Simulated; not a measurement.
# CsSb2C4, r2SCAN: a self-consistent calculation at fixed positions

Program: an electronic-structure code (development build), plane waves with its own PAW datasets. The cell is a crystal's, with a point defect. It was generated, and needn't be a real material.

## Input

Lengths are in Å, energies in eV and positions fractional. Keys for the starting density, mixing and convergence are left out.

```yaml
crystal:
  lattice:
    - [3.851347, 4.702398, 0.004069]
    - [3.842717, -4.695243, 0.12163]
    - [2.724813, 0.059553, -4.500157]
  atoms:
    - { symbol: Cs, position: [0.662201, 0.361683, 0.717475] }
    - { symbol: Sb, position: [0.071676, 0.887763, 0.762769] }
    - { symbol: Sb, position: [0.920736, 0.102423, 0.219555] }
    - { symbol: C, position: [0.801754, 0.850942, 0.706108] }
    - { symbol: C, position: [0.141313, 0.231546, 0.779292] }
    - { symbol: C, position: [0.224509, 0.148867, 0.320745] }
    - { symbol: C, position: [0.89522, 0.793258, 0.219046] }
kpoints:
  mp_grid: { grid: [4, 4, 4], shift: [0.0, 0.0, 0.0] }
magnetization:
  spin_polarized: false
scf:
  occupations: { method: fermi_dirac }
  lower_state_search: "off"
hamiltonian:
  pseudopotentials: { kind: paw }
  xc: r2scan
basis:
  ecutwfc: 500
```

## Result

- Free energy: -19669.9614 eV per cell, -2809.9945 eV per atom (its zero depends on the PAW datasets)
- Energy extrapolated to zero smearing: -19669.8695 eV per cell
- Valence electrons: 55
- k-points at the start of the run: 36
- Spin: not polarised

Electrons near each atom are the smooth valence density's integral over a sphere (radii in Å: Cs 1.40, Sb 1.40, C 1.06). The spheres may overlap, only waves up to 11 Å⁻¹ are summed, and the values aren't ionic charges.

| Atom | Electrons |
|---|---|
| Cs 1 | 6.73 |
| Sb 2 | 14.04 |
| Sb 3 | 13.85 |
| C 4 | 3.82 |
| C 5 | 3.59 |
| C 6 | 3.48 |
| C 7 | 3.79 |

Long-wave Fourier components of the smooth valence density, as its integral over the cell times exp(-iG·r), in electrons:

| h k l | d, Å | Re | Im |
|---|---|---|---|
| 0 1 0 | 5.455 | 20.6 | -4.17 |
| 1 0 0 | 5.397 | 25.1 | 5.10 |
| 1 -1 0 | 4.698 | 19.1 | -5.92 |
| 1 0 1 | 4.554 | 8.13 | -2.22 |
| 0 0 1 | 4.543 | 0.94 | 5.56 |
| 0 1 1 | 4.479 | -6.60 | -3.43 |
| 1 1 1 | 3.721 | -0.24 | 3.73 |
| 1 1 0 | 3.323 | 16.1 | 1.41 |
| 1 -1 1 | 3.307 | 16.2 | 1.19 |
| 1 -1 -1 | 3.225 | -15.0 | 2.49 |
| 0 1 -1 | 2.958 | 9.08 | 2.41 |
| 2 0 1 | 2.928 | 21.8 | -0.08 |
| 1 0 -1 | 2.919 | -1.80 | 1.44 |
| 0 2 1 | 2.905 | -21.3 | -2.76 |

This state isn't known to be the ground state.
